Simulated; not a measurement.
# C4La2B4, r2SCAN: a self-consistent calculation at fixed positions

Program: an electronic-structure code (development build), plane waves with its own PAW datasets. The cell is strained, with displaced atoms. It was generated, and needn't be a real material.

## Input

Lengths are in Å, energies in eV and positions fractional. Keys for the starting density, mixing and convergence are left out.

```yaml
crystal:
  lattice:
    - [3.786856, 0.000318, -0.001728]
    - [0.000318, 3.787113, 0.000849]
    - [-0.003582, 0.00176, 7.850967]
  atoms:
    - { symbol: C, position: [0.169634, 0.49613, 0.252081] }
    - { symbol: C, position: [0.516768, 0.813263, 0.745994] }
    - { symbol: C, position: [0.832236, 0.50513, 0.246488] }
    - { symbol: C, position: [0.493383, 0.169702, 0.739638] }
    - { symbol: La, position: [0.003008, 0.003493, 0.999479] }
    - { symbol: La, position: [0.99535, 0.00683, 0.509386] }
    - { symbol: B, position: [0.503902, 0.23077, 0.252101] }
    - { symbol: B, position: [0.22507, 0.499514, 0.748406] }
    - { symbol: B, position: [0.488598, 0.764843, 0.248139] }
    - { symbol: B, position: [0.763374, 0.497943, 0.756094] }
kpoints:
  mp_grid: { grid: [5, 5, 3], shift: [0.0, 0.0, 0.0] }
magnetization:
  spin_polarized: false
scf:
  occupations: { method: fermi_dirac }
  lower_state_search: "off"
hamiltonian:
  pseudopotentials: { kind: paw }
  xc: r2scan
basis:
  ecutwfc: 500
```

## Result

- Free energy: -14165.0859 eV per cell, -1416.5086 eV per atom (its zero depends on the PAW datasets)
- Energy extrapolated to zero smearing: -14165.0304 eV per cell
- Valence electrons: 50
- k-points at the start of the run: 38
- Spin: not polarised

Electrons near each atom are the smooth valence density's integral over a sphere (radii in Å: C 1.06, La 1.40, B 1.15). The spheres may overlap, only waves up to 11 Å⁻¹ are summed, and the values aren't ionic charges.

| Atom | Electrons |
|---|---|
| C 1 | 4.74 |
| C 2 | 4.65 |
| C 3 | 4.69 |
| C 4 | 4.58 |
| La 5 | 8.33 |
| La 6 | 8.35 |
| B 7 | 3.50 |
| B 8 | 3.55 |
| B 9 | 3.53 |
| B 10 | 3.71 |

Long-wave Fourier components of the smooth valence density, as the integral over the cell of the density times exp(-iG·r), in electrons:

| h k l | d, Å | Re | Im |
|---|---|---|---|
| 0 0 1 | 7.851 | -0.22 | 0.59 |
| 0 0 2 | 3.925 | -7.78 | -1.16 |
| 0 1 0 | 3.787 | 4.66 | -0.24 |
| 1 0 0 | 3.787 | 5.05 | 0.16 |
| 1 0 -1 | 3.412 | 0.57 | 3.65 |
| 0 1 1 | 3.412 | -0.24 | 4.31 |
| 0 1 -1 | 3.410 | -0.12 | -3.80 |
| 1 0 1 | 3.410 | -0.03 | -3.76 |
| 1 0 -2 | 2.727 | 10.9 | -0.05 |
| 0 1 2 | 2.726 | 11.2 | -0.91 |
| 0 1 -2 | 2.725 | 11.4 | 0.24 |
| 1 0 2 | 2.724 | 10.9 | -0.05 |
| 1 1 0 | 2.678 | 1.48 | -0.23 |
| 1 -1 0 | 2.678 | 2.01 | 0.36 |

This state isn't known to be the ground state.
